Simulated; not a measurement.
# Ga6Pr3, PBE: a self-consistent calculation at fixed positions

Program: an electronic-structure code (development build), plane waves with its own PAW datasets. The cell is a known structure type with other elements put in, then strained and with its atoms displaced. It was generated, and needn't be a real material.

## Input

Lengths are in Å, energies in eV and positions fractional. Keys for the starting density, mixing and convergence are left out.

```yaml
crystal:
  lattice:
    - [3.536643, 6.385675, 0.094767]
    - [-4.035977, 6.673965, 0.056791]
    - [0.023145, 0.053329, 4.606098]
  atoms:
    - { symbol: Ga, position: [0.248501, 0.768808, 0.509671] }
    - { symbol: Ga, position: [0.751312, 0.020838, 0.514266] }
    - { symbol: Ga, position: [0.001207, 0.261921, 0.478636] }
    - { symbol: Pr, position: [0.575251, 0.413726, 0.986493] }
    - { symbol: Pr, position: [0.41837, 0.000475, 0.97809] }
    - { symbol: Pr, position: [0.008566, 0.56797, 0.024155] }
    - { symbol: Ga, position: [0.647766, 0.680925, 0.499291] }
    - { symbol: Ga, position: [0.334302, 0.335025, 0.504564] }
    - { symbol: Ga, position: [0.968839, 0.022265, 0.040625] }
kpoints:
  mp_grid: { grid: [3, 3, 4], shift: [0.0, 0.5, 0.5] }
magnetization:
  spin_polarized: false
scf:
  occupations: { method: fermi_dirac }
  lower_state_search: "off"
hamiltonian:
  pseudopotentials: { kind: paw }
  xc: pbe
basis:
  ecutwfc: 420
```

## Result

- Free energy: -43503.9530 eV per cell, -4833.7726 eV per atom (its zero depends on the PAW datasets)
- Energy extrapolated to zero smearing: -43503.2119 eV per cell
- Valence electrons: 117
- k-points at the start of the run: 18
- Spin: not polarised

Electrons near each atom are the smooth valence density's integral over a sphere (radii in Å: Ga 1.40, Pr 1.40). The spheres may overlap, only waves up to 11 Å⁻¹ are summed, and the values aren't ionic charges.

| Atom | Electrons |
|---|---|
| Ga 1 | 11.82 |
| Ga 2 | 11.84 |
| Ga 3 | 11.82 |
| Pr 4 | 10.39 |
| Pr 5 | 10.38 |
| Pr 6 | 10.38 |
| Ga 7 | 11.98 |
| Ga 8 | 12.01 |
| Ga 9 | 11.90 |

Long-wave Fourier components of the smooth valence density, as its integral over the cell times exp(-iG·r), in electrons:

| h k l | d, Å | Re | Im |
|---|---|---|---|
| 0 1 0 | 6.764 | 4.81 | -3.87 |
| 1 1 0 | 6.514 | 4.83 | -0.33 |
| 1 0 0 | 6.330 | 2.51 | 0.53 |
| 0 0 1 | 4.605 | -18.0 | -1.68 |
| 1 2 0 | 3.896 | 17.8 | 5.76 |
| 0 1 1 | 3.810 | 1.95 | -1.48 |
| 1 1 1 | 3.803 | 2.06 | 0.93 |
| 0 1 -1 | 3.803 | 4.23 | -1.33 |
| 1 -1 0 | 3.778 | 8.47 | 11.9 |
| 1 0 1 | 3.762 | 5.64 | -4.53 |
| 1 1 -1 | 3.719 | 4.89 | 3.08 |
| 1 0 -1 | 3.687 | 4.41 | 8.44 |
| 2 1 0 | 3.647 | 9.08 | -2.28 |
| 0 2 0 | 3.382 | 2.45 | 0.49 |

This state isn't known to be the ground state.
